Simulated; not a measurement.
# Ag3Ti3Pb2, PBE: a self-consistent calculation at fixed positions

Program: an electronic-structure code (development build), plane waves with its own PAW datasets. The cell is a crystal's, with a point defect. It was generated, and needn't be a real material.

## Input

Lengths are in Å, energies in eV and positions fractional. Keys for the starting density, mixing and convergence are left out.

```yaml
crystal:
  lattice:
    - [7.566996, -0.010807, -0.076388]
    - [-3.792857, 6.594398, 0.041578]
    - [-0.037809, 0.001934, 3.600589]
  atoms:
    - { symbol: Ag, position: [0.355504, 0.671956, 0.033374] }
    - { symbol: Ag, position: [0.646525, 0.321333, 0.054642] }
    - { symbol: Ti, position: [0.626416, 0.010254, 0.402731] }
    - { symbol: Ti, position: [0.417476, 0.443839, 0.379395] }
    - { symbol: Ti, position: [0.967336, 0.581116, 0.572909] }
    - { symbol: Pb, position: [0.231591, 0.937706, 0.974805] }
    - { symbol: Pb, position: [0.021411, 0.265767, 0.918276] }
    - { symbol: Ag, position: [0.044367, 0.991979, 0.488329] }
kpoints:
  mp_grid: { grid: [3, 3, 5], shift: [0.5, 0.0, 0.0] }
magnetization:
  spin_polarized: false
scf:
  occupations: { method: fermi_dirac }
  lower_state_search: "off"
hamiltonian:
  pseudopotentials: { kind: paw }
  xc: pbe
basis:
  ecutwfc: 420
```

## Result

- Free energy: -54077.6385 eV per cell, -6759.7048 eV per atom (its zero depends on the PAW datasets)
- Energy extrapolated to zero smearing: -54077.4754 eV per cell
- Valence electrons: 121
- k-points at the start of the run: 23
- Spin: not polarised

Electrons near each atom are the smooth valence density's integral over a sphere (radii in Å: Ag 1.40, Ti 1.40, Pb 1.40). The spheres may overlap, only waves up to 11 Å⁻¹ are summed, and the values aren't ionic charges.

| Atom | Electrons |
|---|---|
| Ag 1 | 18.32 |
| Ag 2 | 18.17 |
| Ti 3 | 10.57 |
| Ti 4 | 10.70 |
| Ti 5 | 10.60 |
| Pb 6 | 12.41 |
| Pb 7 | 12.19 |
| Ag 8 | 18.44 |

Long-wave Fourier components of the smooth valence density, as its integral over the cell times exp(-iG·r), in electrons:

| h k l | d, Å | Re | Im |
|---|---|---|---|
| 0 1 0 | 6.589 | 2.92 | -5.97 |
| 1 -1 0 | 6.569 | -6.79 | -2.88 |
| 1 0 0 | 6.553 | 2.55 | -13.7 |
| 1 -2 0 | 3.804 | 15.5 | 0.09 |
| 1 1 0 | 3.794 | 36.9 | -4.47 |
| 2 -1 0 | 3.783 | 21.5 | -19.3 |
| 0 0 1 | 3.600 | 9.56 | -9.75 |
| 0 2 0 | 3.295 | 12.8 | 5.52 |
| 2 -2 0 | 3.285 | -12.1 | 0.11 |
| 2 0 0 | 3.277 | 15.3 | -9.05 |
| 1 -1 -1 | 3.182 | -22.2 | 6.17 |
| 1 0 -1 | 3.179 | -20.5 | -26.7 |
| 0 1 1 | 3.161 | -14.8 | -4.61 |
| 0 1 -1 | 3.158 | -11.1 | -5.93 |

This state isn't known to be the ground state.
